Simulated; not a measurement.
# GaBaGeH, PBE: a self-consistent calculation at fixed positions

Program: an electronic-structure code (development build), plane waves with its own PAW datasets. The cell is strained, with displaced atoms. It was generated, and needn't be a real material.

## Input

Lengths are in Å, energies in eV and positions fractional. Keys for the starting density, mixing and convergence are left out.

```yaml
crystal:
  lattice:
    - [2.152367, 3.650949, 0.039374]
    - [-2.213828, 3.686433, 0.086762]
    - [-0.057058, 0.087684, 5.187482]
  atoms:
    - { symbol: Ga, position: [0.629929, 0.659051, 0.547194] }
    - { symbol: Ba, position: [0.027814, 0.94969, 0.035923] }
    - { symbol: Ge, position: [0.321518, 0.343762, 0.436973] }
    - { symbol: H, position: [0.697424, 0.624286, 0.844221] }
kpoints:
  mp_grid: { grid: [5, 5, 4], shift: [0.0, 0.0, 0.5] }
magnetization:
  spin_polarized: false
scf:
  occupations: { method: cold, width: 0.2977 }
  lower_state_search: "off"
hamiltonian:
  pseudopotentials: { kind: paw }
  xc: pbe
basis:
  ecutwfc: 420
```

## Result

- Free energy: -14045.0227 eV per cell, -3511.2557 eV per atom (its zero depends on the PAW datasets)
- Energy extrapolated to zero smearing: -14045.0361 eV per cell
- Valence electrons: 38
- k-points at the start of the run: 50
- Spin: not polarised

Electrons near each atom are the smooth valence density's integral over a sphere (radii in Å: Ga 1.40, Ba 1.40, Ge 1.40, H 0.66). The spheres may overlap, only waves up to 11 Å⁻¹ are summed, and the values aren't ionic charges.

| Atom | Electrons |
|---|---|
| Ga 1 | 12.31 |
| Ba 2 | 7.39 |
| Ge 3 | 13.06 |
| H 4 | 0.71 |

Long-wave Fourier components of the smooth valence density, as its integral over the cell times exp(-iG·r), in electrons:

| h k l | d, Å | Re | Im |
|---|---|---|---|
| 0 0 1 | 5.184 | -15.0 | -2.18 |
| 0 1 0 | 3.777 | -7.57 | 1.49 |
| 1 0 0 | 3.725 | -7.23 | -2.55 |
| 1 1 0 | 3.667 | -3.66 | -0.45 |
| 0 1 1 | 3.107 | 7.25 | 1.00 |
| 1 1 1 | 3.043 | 16.5 | 1.09 |
| 1 0 -1 | 3.027 | 19.2 | 2.67 |
| 1 0 1 | 3.023 | 6.98 | 0.39 |
| 0 1 -1 | 3.002 | 18.1 | 1.89 |
| 1 1 -1 | 2.947 | 3.16 | 0.55 |
| 0 0 2 | 2.592 | 15.0 | 1.15 |
| 1 -1 0 | 2.183 | 16.8 | 1.53 |
| 0 1 2 | 2.174 | 2.94 | -0.86 |
| 1 1 2 | 2.151 | -10.9 | -3.53 |

This state isn't known to be the ground state.
